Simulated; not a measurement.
# CrN2Ag, revPBE: a self-consistent calculation at fixed positions

Program: an electronic-structure code (development build), plane waves with its own PAW datasets. The cell is a known structure type with other elements put in, at an estimated volume. It was generated, and needn't be a real material.

## Input

Lengths are in Å, energies in eV and positions fractional. Keys for the starting density, mixing and convergence are left out.

```yaml
crystal:
  lattice:
    - [3.03323274, 0.0, 0.0]
    - [-1.51661637, 2.62686168, 0.0]
    - [-1.51661637, 0.87562056, 5.93747532]
  atoms:
    - { symbol: Cr, position: [0.0, 0.0, 0.0] }
    - { symbol: "N", position: [0.73, 0.27, 0.19] }
    - { symbol: "N", position: [0.274, 0.726, 0.822] }
    - { symbol: Ag, position: [0.155, 0.845, 0.465] }
kpoints:
  mp_grid: { grid: [7, 7, 3], shift: [0.5, 0.5, 0.0] }
magnetization:
  spin_polarized: false
scf:
  occupations: { method: gaussian, width: 0.0236 }
  lower_state_search: "off"
hamiltonian:
  pseudopotentials: { kind: paw }
  xc: revpbe
basis:
  ecutwfc: 420
```

## Result

- Free energy: -11745.5009 eV per cell, -2936.3752 eV per atom (its zero depends on the PAW datasets)
- Energy extrapolated to zero smearing: -11745.4999 eV per cell
- Valence electrons: 43
- k-points at the start of the run: 44
- Spin: not polarised

Electrons near each atom are the smooth valence density's integral over a sphere (radii in Å: Cr 1.40, N 1.02, Ag 1.40). The spheres may overlap, only waves up to 11 Å⁻¹ are summed, and the values aren't ionic charges.

| Atom | Electrons |
|---|---|
| Cr 1 | 13.88 |
| N 2 | 4.74 |
| N 3 | 4.77 |
| Ag 4 | 18.11 |

Long-wave Fourier components of the smooth valence density, as its integral over the cell times exp(-iG·r), in electrons:

| h k l | d, Å | Re | Im |
|---|---|---|---|
| 0 0 1 | 5.938 | -0.49 | -3.80 |
| 0 0 2 | 2.969 | 16.0 | 5.66 |
| 0 1 0 | 2.599 | 13.8 | 9.28 |
| 1 0 0 | 2.599 | 13.8 | -9.28 |
| 1 -1 -1 | 2.599 | 13.8 | 9.28 |
| 1 0 -1 | 2.520 | -1.31 | 10.0 |
| 1 -1 0 | 2.520 | -1.30 | -10.0 |
| 0 1 1 | 2.520 | -1.31 | -10.0 |
| 1 0 1 | 2.263 | 4.46 | 6.47 |
| 1 -1 -2 | 2.263 | 4.45 | -6.47 |
| 0 1 -1 | 2.263 | 4.46 | -6.47 |
| 0 1 2 | 2.114 | 5.51 | 9.09 |
| 1 0 -2 | 2.114 | 5.51 | -9.09 |
| 1 -1 1 | 2.114 | 5.51 | 9.09 |

This state isn't known to be the ground state.
